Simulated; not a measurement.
# Ge2Zn2Sc4, r2SCAN: a self-consistent calculation at fixed positions

Program: an electronic-structure code (development build), plane waves with its own PAW datasets. The cell is a known structure type with other elements put in, then strained and with its atoms displaced. It was generated, and needn't be a real material.

## Input

Lengths are in Å, energies in eV and positions fractional. Keys for the starting density, mixing and convergence are left out.

```yaml
crystal:
  lattice:
    - [4.528802, 3.547593, 0.157922]
    - [4.460354, -3.462795, 0.241055]
    - [-0.23873, 0.061625, -5.215093]
  atoms:
    - { symbol: Ge, position: [0.788199, 0.221951, 0.739355] }
    - { symbol: Ge, position: [0.214831, 0.772317, 0.258583] }
    - { symbol: Zn, position: [0.514315, 0.492198, 0.009057] }
    - { symbol: Zn, position: [0.508412, 0.493355, 0.507653] }
    - { symbol: Sc, position: [0.307064, 0.040899, 0.740507] }
    - { symbol: Sc, position: [0.67931, 0.960276, 0.253944] }
    - { symbol: Sc, position: [0.03281, 0.316169, 0.255835] }
    - { symbol: Sc, position: [0.970831, 0.685215, 0.766127] }
kpoints:
  mp_grid: { grid: [3, 4, 4], shift: [0.0, 0.5, 0.0] }
magnetization:
  spin_polarized: false
scf:
  occupations: { method: fermi_dirac }
  lower_state_search: "off"
hamiltonian:
  pseudopotentials: { kind: paw }
  xc: r2scan
basis:
  ecutwfc: 500
```

## Result

- Free energy: -23822.6898 eV per cell, -2977.8362 eV per atom (its zero depends on the PAW datasets)
- Energy extrapolated to zero smearing: -23822.5675 eV per cell
- Valence electrons: 96
- k-points at the start of the run: 24
- Spin: not polarised

Electrons near each atom are the smooth valence density's integral over a sphere (radii in Å: Ge 1.40, Zn 1.40, Sc 1.40). The spheres may overlap, only waves up to 11 Å⁻¹ are summed, and the values aren't ionic charges.

| Atom | Electrons |
|---|---|
| Ge 1 | 13.16 |
| Ge 2 | 13.09 |
| Zn 3 | 11.46 |
| Zn 4 | 11.51 |
| Sc 5 | 9.39 |
| Sc 6 | 9.38 |
| Sc 7 | 9.41 |
| Sc 8 | 9.40 |

Long-wave Fourier components of the smooth valence density, as its integral over the cell times exp(-iG·r), in electrons:

| h k l | d, Å | Re | Im |
|---|---|---|---|
| 1 0 0 | 5.577 | -4.93 | 0.96 |
| 0 1 0 | 5.465 | -7.16 | -0.94 |
| 0 0 1 | 5.198 | -1.66 | -0.16 |
| 1 1 0 | 4.480 | 23.9 | -0.58 |
| 0 1 -1 | 3.915 | -12.8 | 0.59 |
| 1 0 -1 | 3.873 | 10.9 | -0.21 |
| 1 0 1 | 3.735 | -9.93 | 1.54 |
| 0 1 1 | 3.634 | 10.5 | 1.58 |
| 1 1 -1 | 3.556 | -2.28 | 0.19 |
| 1 -1 0 | 3.504 | -6.32 | -1.68 |
| 1 1 1 | 3.252 | -0.04 | 1.25 |
| 1 -1 1 | 2.940 | 17.6 | -0.41 |
| 1 -1 -1 | 2.872 | -15.2 | -1.67 |
| 2 0 0 | 2.788 | 2.11 | -2.95 |

This state isn't known to be the ground state.
